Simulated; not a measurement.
# Cl6Y2, r2SCAN: a self-consistent calculation at fixed positions

Program: an electronic-structure code (development build), plane waves with its own PAW datasets. The cell is disordered. It was generated, and needn't be a real material.

## Input

Lengths are in Å, energies in eV and positions fractional. Keys for the starting density, mixing and convergence are left out.

```yaml
crystal:
  lattice:
    - [6.201118, 1.256299, 0.234925]
    - [-0.577993, 6.533855, -0.709619]
    - [0.012444, -0.090037, 6.226161]
  atoms:
    - { symbol: Cl, position: [0.517899, 0.365834, 0.125346] }
    - { symbol: Cl, position: [0.468574, 0.211374, 0.52342] }
    - { symbol: "Y", position: [0.750507, 0.71448, 0.567547] }
    - { symbol: "Y", position: [0.115975, 0.096229, 0.9111] }
    - { symbol: Cl, position: [0.282546, 0.574727, 0.772986] }
    - { symbol: Cl, position: [0.560555, 0.838799, 0.090227] }
    - { symbol: Cl, position: [0.906908, 0.199604, 0.431963] }
    - { symbol: Cl, position: [0.185691, 0.686746, 0.218144] }
kpoints:
  mp_grid: { grid: [3, 3, 3], shift: [0.5, 0.0, 0.5] }
magnetization:
  spin_polarized: false
scf:
  occupations: { method: fermi_dirac }
  lower_state_search: "off"
hamiltonian:
  pseudopotentials: { kind: paw }
  xc: r2scan
basis:
  ecutwfc: 500
```

## Result

- Free energy: -14227.0988 eV per cell, -1778.3873 eV per atom (its zero depends on the PAW datasets)
- Energy extrapolated to zero smearing: -14227.0403 eV per cell
- Valence electrons: 64
- k-points at the start of the run: 14
- Spin: not polarised

Electrons near each atom are the smooth valence density's integral over a sphere (radii in Å: Cl 1.28, Y 1.40). The spheres may overlap, only waves up to 11 Å⁻¹ are summed, and the values aren't ionic charges.

| Atom | Electrons |
|---|---|
| Cl 1 | 6.11 |
| Cl 2 | 6.11 |
| Y 3 | 8.33 |
| Y 4 | 8.34 |
| Cl 5 | 6.10 |
| Cl 6 | 6.11 |
| Cl 7 | 6.12 |
| Cl 8 | 6.12 |

Long-wave Fourier components of the smooth valence density, as its integral over the cell times exp(-iG·r), in electrons:

| h k l | d, Å | Re | Im |
|---|---|---|---|
| 0 1 0 | 6.507 | -0.07 | 0.76 |
| 1 0 0 | 6.287 | -5.17 | -3.74 |
| 0 0 1 | 6.173 | -0.62 | -1.34 |
| 1 1 0 | 4.798 | 3.29 | 1.63 |
| 0 1 -1 | 4.792 | 2.50 | 1.93 |
| 1 0 1 | 4.519 | 0.67 | -8.15 |
| 1 0 -1 | 4.299 | -4.78 | -14.3 |
| 1 -1 0 | 4.288 | 7.44 | 2.89 |
| 0 1 1 | 4.219 | 2.33 | 2.46 |
| 1 1 -1 | 3.894 | 3.51 | -0.09 |
| 1 -1 1 | 3.733 | 0.00 | 10.8 |
| 1 1 1 | 3.691 | 8.06 | -8.34 |
| 1 -1 -1 | 3.342 | 2.10 | -4.85 |
| 0 2 0 | 3.253 | -12.4 | -10.3 |

This state isn't known to be the ground state.
